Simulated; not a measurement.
# Sr2Si4Mo4, a composed functional: a self-consistent calculation at fixed positions

Program: an electronic-structure code (development build), plane waves with its own PAW datasets. The cell is a known structure type with other elements put in, then strained and with its atoms displaced. It was generated, and needn't be a real material.

## Input

Lengths are in Å, energies in eV and positions fractional. Keys for the starting density, mixing and convergence are left out.

```yaml
crystal:
  lattice:
    - [-0.05026, 5.166039, 3.332624]
    - [-0.032873, -5.114877, 3.252794]
    - [5.845169, -0.035494, -3.366662]
  atoms:
    - { symbol: Sr, position: [0.99029, 0.980037, 0.010542] }
    - { symbol: Sr, position: [0.749962, 0.237902, 0.487802] }
    - { symbol: Si, position: [0.315341, 0.656576, 0.959266] }
    - { symbol: Si, position: [0.697011, 0.285708, 0.96743] }
    - { symbol: Si, position: [0.376494, 0.537338, 0.464205] }
    - { symbol: Si, position: [0.046948, 0.897927, 0.471913] }
    - { symbol: Mo, position: [0.339696, 0.352411, 0.727156] }
    - { symbol: Mo, position: [0.617313, 0.583346, 0.263279] }
    - { symbol: Mo, position: [0.385975, 0.884543, 0.787014] }
    - { symbol: Mo, position: [0.160478, 0.671441, 0.284935] }
kpoints:
  mp_grid: { grid: [4, 4, 3], shift: [0.5, 0.5, 0.5] }
magnetization:
  spin_polarized: false
scf:
  occupations: { method: fermi_dirac }
  lower_state_search: "off"
hamiltonian:
  pseudopotentials: { kind: paw }
  xc:
    exchange: { pbe: { weight: 1.0, kappa: 0.636, mu: 0.1907 } }
    correlation: lyp
basis:
  ecutwfc: 420
```

## Result

- Free energy: -29289.9486 eV per cell, -2928.9949 eV per atom (its zero depends on the PAW datasets)
- Energy extrapolated to zero smearing: -29289.7732 eV per cell
- Valence electrons: 92
- k-points at the start of the run: 24
- Spin: not polarised

Electrons near each atom are the smooth valence density's integral over a sphere (radii in Å: Sr 1.40, Si 1.40, Mo 1.40). The spheres may overlap, only waves up to 11 Å⁻¹ are summed, and the values aren't ionic charges.

| Atom | Electrons |
|---|---|
| Sr 1 | 8.09 |
| Sr 2 | 8.10 |
| Si 3 | 4.57 |
| Si 4 | 4.11 |
| Si 5 | 4.44 |
| Si 6 | 4.60 |
| Mo 7 | 13.10 |
| Mo 8 | 12.99 |
| Mo 9 | 13.40 |
| Mo 10 | 13.30 |

Long-wave Fourier components of the smooth valence density, as its integral over the cell times exp(-iG·r), in electrons:

| h k l | d, Å | Re | Im |
|---|---|---|---|
| 0 0 1 | 5.802 | -2.57 | -1.06 |
| 1 -1 0 | 5.140 | -1.00 | -1.07 |
| 1 0 -1 | 5.077 | -12.1 | 9.76 |
| 0 1 -1 | 5.012 | -6.81 | -9.68 |
| 1 0 0 | 4.986 | -10.8 | -13.7 |
| 0 1 0 | 4.937 | -8.03 | 9.43 |
| 1 -1 -1 | 3.853 | 8.47 | 0.77 |
| 1 -1 1 | 3.841 | 1.09 | -0.91 |
| 1 1 -1 | 3.292 | -0.66 | 7.00 |
| 1 0 -2 | 3.215 | 13.8 | 18.5 |
| 0 1 -2 | 3.195 | 22.0 | -12.8 |
| 1 0 1 | 3.146 | 13.3 | -11.7 |
| 0 1 1 | 3.136 | 19.4 | 15.9 |
| 2 -1 -1 | 2.969 | -3.94 | -4.83 |

This state isn't known to be the ground state.
